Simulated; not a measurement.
# Na4As8In4K8, a composed functional: a self-consistent calculation at fixed positions

Program: an electronic-structure code (development build), plane waves with its own PAW datasets. The cell is a crystal's, with a point defect. It was generated, and needn't be a real material.

## Input

Lengths are in Å, energies in eV and positions fractional. Keys for the starting density, mixing and convergence are left out.

```yaml
crystal:
  lattice:
    - [0.075973, 0.101539, 6.82025]
    - [10.53098, -7.610972, 3.409453]
    - [3.470639, 7.625535, -3.257776]
  atoms:
    - { symbol: Na, position: [0.247504, 0.002383, 0.007798] }
    - { symbol: Na, position: [0.25467, 0.505135, 0.518856] }
    - { symbol: Na, position: [0.725877, 0.996549, 0.997957] }
    - { symbol: Na, position: [0.735953, 0.503869, 0.495541] }
    - { symbol: As, position: [0.588674, 0.30392, 0.4946] }
    - { symbol: As, position: [0.589604, 0.815385, 0.008685] }
    - { symbol: As, position: [0.414514, 0.199347, 0.991167] }
    - { symbol: As, position: [0.374573, 0.681511, 0.480232] }
    - { symbol: As, position: [0.897392, 0.41488, 0.221045] }
    - { symbol: As, position: [0.884279, 0.914653, 0.690254] }
    - { symbol: As, position: [0.118464, 0.09562, 0.291366] }
    - { symbol: As, position: [0.080195, 0.596316, 0.79331] }
    - { symbol: In, position: [0.743652, 0.250769, 0.241514] }
    - { symbol: K, position: [0.747249, 0.752713, 0.755222] }
    - { symbol: In, position: [0.265203, 0.241382, 0.244667] }
    - { symbol: In, position: [0.2503, 0.743814, 0.746475] }
    - { symbol: K, position: [0.828496, 0.204327, 0.861969] }
    - { symbol: K, position: [0.832396, 0.716021, 0.376957] }
    - { symbol: K, position: [0.166258, 0.298451, 0.647651] }
    - { symbol: In, position: [0.177445, 0.780327, 0.130774] }
    - { symbol: K, position: [0.67089, 0.028244, 0.389066] }
    - { symbol: K, position: [0.663556, 0.531037, 0.871248] }
    - { symbol: K, position: [0.313462, 0.46002, 0.113619] }
    - { symbol: K, position: [0.294892, 0.96458, 0.617965] }
kpoints:
  mp_grid: { grid: [3, 2, 2], shift: [0.5, 0.0, 0.5] }
magnetization:
  spin_polarized: false
scf:
  occupations: { method: fermi_dirac, width: 0.0163 }
  lower_state_search: "off"
hamiltonian:
  pseudopotentials: { kind: paw }
  xc:
    exchange: { pbe: { weight: 1.0, kappa: 0.726, mu: 0.1557 } }
    correlation: lda
basis:
  ecutwfc: 420
```

## Result

- Free energy: -79576.9864 eV per cell, -3315.7078 eV per atom (its zero depends on the PAW datasets)
- Energy extrapolated to zero smearing: -79576.9776 eV per cell
- Valence electrons: 280
- k-points at the start of the run: 6
- Spin: not polarised

Electrons near each atom are the smooth valence density's integral over a sphere (radii in Å: Na 1.40, As 1.40, In 1.40, K 1.40). The spheres may overlap, only waves up to 11 Å⁻¹ are summed, and the values aren't ionic charges.

| Atom | Electrons |
|---|---|
| Na 1 | 8.31 |
| Na 2 | 8.34 |
| Na 3 | 8.30 |
| Na 4 | 8.32 |
| As 5 | 14.07 |
| As 6 | 13.97 |
| As 7 | 14.09 |
| As 8 | 14.01 |
| As 9 | 13.99 |
| As 10 | 13.99 |
| As 11 | 14.04 |
| As 12 | 14.04 |
| In 13 | 11.50 |
| K 14 | 8.12 |
| In 15 | 11.53 |
| In 16 | 11.48 |
| K 17 | 7.83 |
| K 18 | 7.84 |
| K 19 | 7.83 |
| In 20 | 11.24 |
| K 21 | 7.85 |
| K 22 | 7.83 |
| K 23 | 7.84 |
| K 24 | 7.83 |

Long-wave Fourier components of the smooth valence density, as the integral over the cell of the density times exp(-iG·r), in electrons:

| h k l | d, Å | Re | Im |
|---|---|---|---|
| 0 1 0 | 12.728 | 0.26 | -0.05 |
| 0 0 1 | 8.264 | 0.85 | -7.22 |
| 0 1 -1 | 7.670 | 72.7 | 1.41 |
| 0 1 1 | 6.372 | -23.3 | -1.05 |
| 0 2 0 | 6.364 | -27.9 | -1.31 |
| 1 0 0 | 6.299 | -1.57 | -8.91 |
| 1 1 -1 | 6.162 | -0.25 | -2.90 |
| 1 1 0 | 6.093 | 5.42 | 7.61 |
| 1 0 -1 | 5.932 | -1.79 | -4.75 |
| 0 2 -1 | 5.617 | -7.07 | -5.64 |
| 1 -1 0 | 5.284 | -8.41 | -5.02 |
| 1 2 -1 | 5.227 | 4.04 | -5.28 |
| 1 2 0 | 4.938 | -4.50 | 6.83 |
| 1 -1 -1 | 4.831 | 0.58 | -1.09 |

This state isn't known to be the ground state.
